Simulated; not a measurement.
# Be4P2, a composed functional: a self-consistent calculation at fixed positions

Program: an electronic-structure code (development build), plane waves with its own PAW datasets. The cell is a known structure type with other elements put in, at an estimated volume. It was generated, and needn't be a real material.

## Input

Lengths are in Å, energies in eV and positions fractional. Keys for the starting density, mixing and convergence are left out.

```yaml
crystal:
  lattice:
    - [3.258146, 0.0, 0.0]
    - [0.0, 3.258146, 0.0]
    - [0.0, 0.0, 5.753611]
  atoms:
    - { symbol: Be, position: [0.0, 0.0, 0.0] }
    - { symbol: Be, position: [0.5, 0.5, 0.0] }
    - { symbol: Be, position: [0.5, 0.0, 0.675] }
    - { symbol: Be, position: [0.0, 0.5, 0.325] }
    - { symbol: P, position: [0.5, 0.0, 0.275] }
    - { symbol: P, position: [0.0, 0.5, 0.725] }
kpoints:
  mp_grid: { grid: [4, 4, 2], shift: [0, 0, 0] }
magnetization:
  spin_polarized: false
scf:
  occupations: { method: fermi_dirac }
hamiltonian:
  pseudopotentials: { kind: paw }
  xc:
    exchange: pbe
    correlation: pbe
    exx: { coeff: 0.174, omega: 0.308 }
basis:
  ecutwfc: 420
```

## Result

The hybrid ran on the mesh above. Its free energy and density were then corrected to a 6×6×3 mesh, by adding the change that a PBE run showed between the two meshes.

- Free energy: -1882.2164 eV per cell, -313.7027 eV per atom (its zero depends on the PAW datasets)
- Valence electrons: 18
- k-points at the start of the run: 12
- Spin: not polarised

Electrons near each atom are the smooth valence density's integral over a sphere (radii in Å: Be 1.31, P 1.39). The spheres may overlap, only waves up to 11 Å⁻¹ are summed, and the values aren't ionic charges.

| Atom | Electrons |
|---|---|
| Be 1 | 2.39 |
| Be 2 | 2.39 |
| Be 3 | 2.14 |
| Be 4 | 2.14 |
| P 5 | 4.98 |
| P 6 | 4.98 |

Long-wave Fourier components of the smooth valence density, as its integral over the cell times exp(-iG·r), in electrons:

| h k l | d, Å | Re | Im |
|---|---|---|---|
| 0 0 1 | 5.754 | 0.40 | 0.00 |
| 0 0 2 | 2.877 | -2.74 | 0.00 |
| 0 1 1 | 2.835 | 0.00 | -2.27 |
| 0 1 -1 | 2.835 | 0.00 | 2.27 |
| 1 0 1 | 2.835 | 0.00 | 2.27 |
| 1 0 -1 | 2.835 | 0.00 | -2.27 |
| 1 1 0 | 2.304 | -1.55 | 0.00 |
| 1 -1 0 | 2.304 | -1.55 | 0.00 |
| 0 1 2 | 2.156 | 0.00 | 0.21 |
| 0 1 -2 | 2.156 | 0.00 | -0.21 |
| 1 0 2 | 2.156 | 0.00 | -0.21 |
| 1 0 -2 | 2.156 | 0.00 | 0.21 |
| 1 1 1 | 2.139 | 0.43 | 0.00 |
| 1 1 -1 | 2.139 | 0.43 | 0.00 |

This state isn't known to be the ground state.
